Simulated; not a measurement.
# OAsH, PBE: a self-consistent calculation at fixed positions

Program: an electronic-structure code (development build), plane waves with its own PAW datasets. The system is an isolated atom, molecule or cluster in a periodic box.

## Input

Lengths are in Å, energies in eV and positions fractional. Keys for the starting density, mixing and convergence are left out.

```yaml
crystal:
  lattice:
    - [9.210511, 0.0, 0.0]
    - [0.0, 9.605329, 0.0]
    - [0.0, 0.0, 10.603605]
  atoms:
    - { symbol: O, position: [0.517231459, 0.42965114, 0.610798347] }
    - { symbol: As, position: [0.448068579, 0.51452384, 0.497867577] }
    - { symbol: H, position: [0.551931421, 0.57034886, 0.389201653] }
kpoints:
  mp_grid: { grid: [1, 1, 1], shift: [0.0, 0.0, 0.0] }
magnetization:
  spin_polarized: false
scf:
  occupations: { method: gaussian, width: 0.0262 }
  lower_state_search: "off"
hamiltonian:
  pseudopotentials: { kind: paw }
  xc: pbe
basis:
  ecutwfc: 420
```

## Result

- Free energy: -5436.4967 eV per cell, -1812.1656 eV per atom (its zero depends on the PAW datasets)
- Energy extrapolated to zero smearing: -5436.4967 eV per cell
- Valence electrons: 22
- k-points at the start of the run: 1
- Spin: not polarised

Electrons near each atom are the smooth valence density's integral over a sphere (radii in Å: O 0.95, As 1.40, H 0.66). The spheres may overlap, only waves up to 11 Å⁻¹ are summed, and the values aren't ionic charges.

| Atom | Electrons |
|---|---|
| O 1 | 5.72 |
| As 2 | 14.97 |
| H 3 | 0.69 |

Long-wave Fourier components of the smooth valence density, as its integral over the cell times exp(-iG·r), in electrons:

| h k l | d, Å | Re | Im |
|---|---|---|---|
| 0 0 1 | 10.604 | -19.5 | 3.11 |
| 0 1 0 | 9.605 | -20.4 | -0.91 |
| 1 0 0 | 9.210 | -20.1 | -3.52 |
| 0 1 1 | 7.119 | 20.2 | -2.31 |
| 0 1 -1 | 7.119 | 16.2 | 3.08 |
| 1 0 1 | 6.954 | 17.6 | 0.61 |
| 1 0 -1 | 6.954 | 18.1 | 6.65 |
| 1 1 0 | 6.648 | 19.2 | 4.41 |
| 1 -1 0 | 6.648 | 18.0 | 2.48 |
| 1 1 1 | 5.633 | -18.8 | -1.13 |
| 1 1 -1 | 5.633 | -15.5 | -6.86 |
| 1 -1 1 | 5.633 | -14.0 | -0.70 |
| 1 -1 -1 | 5.633 | -18.2 | -5.44 |
| 0 0 2 | 5.302 | 13.8 | -4.28 |

This state isn't known to be the ground state.
